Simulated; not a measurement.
# Cu2Nb4S7Se, LDA: a self-consistent calculation at fixed positions

Program: an electronic-structure code (development build), plane waves with its own PAW datasets. The cell is a crystal's, with a point defect. It was generated, and needn't be a real material.

## Input

Lengths are in Å, energies in eV and positions fractional. Keys for the starting density, mixing and convergence are left out.

```yaml
crystal:
  lattice:
    - [0.011623, 5.176061, 5.178011]
    - [5.174516, 0.021618, 5.168016]
    - [5.206652, 5.198203, -0.010518]
  atoms:
    - { symbol: Cu, position: [0.132758, 0.120877, 0.117675] }
    - { symbol: Cu, position: [0.872002, 0.879699, 0.879671] }
    - { symbol: Nb, position: [0.495058, 0.493899, 0.51003] }
    - { symbol: Nb, position: [0.995607, 0.501456, 0.479794] }
    - { symbol: Nb, position: [0.504006, 0.497294, 0.998072] }
    - { symbol: Nb, position: [0.490748, 0.990566, 0.507965] }
    - { symbol: S, position: [0.261395, 0.260018, 0.252362] }
    - { symbol: S, position: [0.259274, 0.738164, 0.750331] }
    - { symbol: Se, position: [0.252527, 0.240127, 0.736569] }
    - { symbol: S, position: [0.752552, 0.276011, 0.740927] }
    - { symbol: S, position: [0.720068, 0.276388, 0.251407] }
    - { symbol: S, position: [0.743703, 0.756048, 0.734029] }
    - { symbol: S, position: [0.240443, 0.749469, 0.247972] }
    - { symbol: S, position: [0.756856, 0.75168, 0.245212] }
kpoints:
  mp_grid: { grid: [3, 3, 3], shift: [0.5, 0.5, 0.0] }
magnetization:
  spin_polarized: false
scf:
  occupations: { method: fermi_dirac }
  lower_state_search: "off"
hamiltonian:
  pseudopotentials: { kind: paw }
  xc: lda
basis:
  ecutwfc: 420
```

## Result

- Free energy: -42362.7708 eV per cell, -3025.9122 eV per atom (its zero depends on the PAW datasets)
- Energy extrapolated to zero smearing: -42362.6370 eV per cell
- Valence electrons: 148
- k-points at the start of the run: 14
- Spin: not polarised

Electrons near each atom are the smooth valence density's integral over a sphere (radii in Å: Cu 1.40, Nb 1.40, S 1.32, Se 1.40). The spheres may overlap, only waves up to 11 Å⁻¹ are summed, and the values aren't ionic charges.

| Atom | Electrons |
|---|---|
| Cu 1 | 18.67 |
| Cu 2 | 18.69 |
| Nb 3 | 11.27 |
| Nb 4 | 11.37 |
| Nb 5 | 11.32 |
| Nb 6 | 11.35 |
| S 7 | 5.50 |
| S 8 | 5.46 |
| Se 9 | 15.33 |
| S 10 | 5.50 |
| S 11 | 5.44 |
| S 12 | 5.40 |
| S 13 | 5.41 |
| S 14 | 5.46 |

Long-wave Fourier components of the smooth valence density, as its integral over the cell times exp(-iG·r), in electrons:

| h k l | d, Å | Re | Im |
|---|---|---|---|
| 0 0 1 | 6.006 | 2.62 | 9.55 |
| 1 1 1 | 5.990 | 1.37 | -6.95 |
| 1 0 0 | 5.972 | 1.26 | -10.2 |
| 0 1 0 | 5.957 | 3.01 | -9.16 |
| 0 1 1 | 5.185 | 11.4 | 2.80 |
| 1 1 0 | 5.178 | -9.48 | -0.89 |
| 1 0 1 | 5.176 | 9.50 | -1.01 |
| 1 1 2 | 3.679 | -22.6 | -0.05 |
| 1 0 -1 | 3.671 | 22.6 | 2.55 |
| 0 1 -1 | 3.661 | 22.5 | -1.24 |
| 2 1 1 | 3.661 | -40.1 | 0.73 |
| 1 2 1 | 3.657 | -39.9 | -2.78 |
| 1 -1 0 | 3.648 | 40.1 | -3.40 |
| 0 1 2 | 3.136 | -33.3 | 6.09 |

This state isn't known to be the ground state.
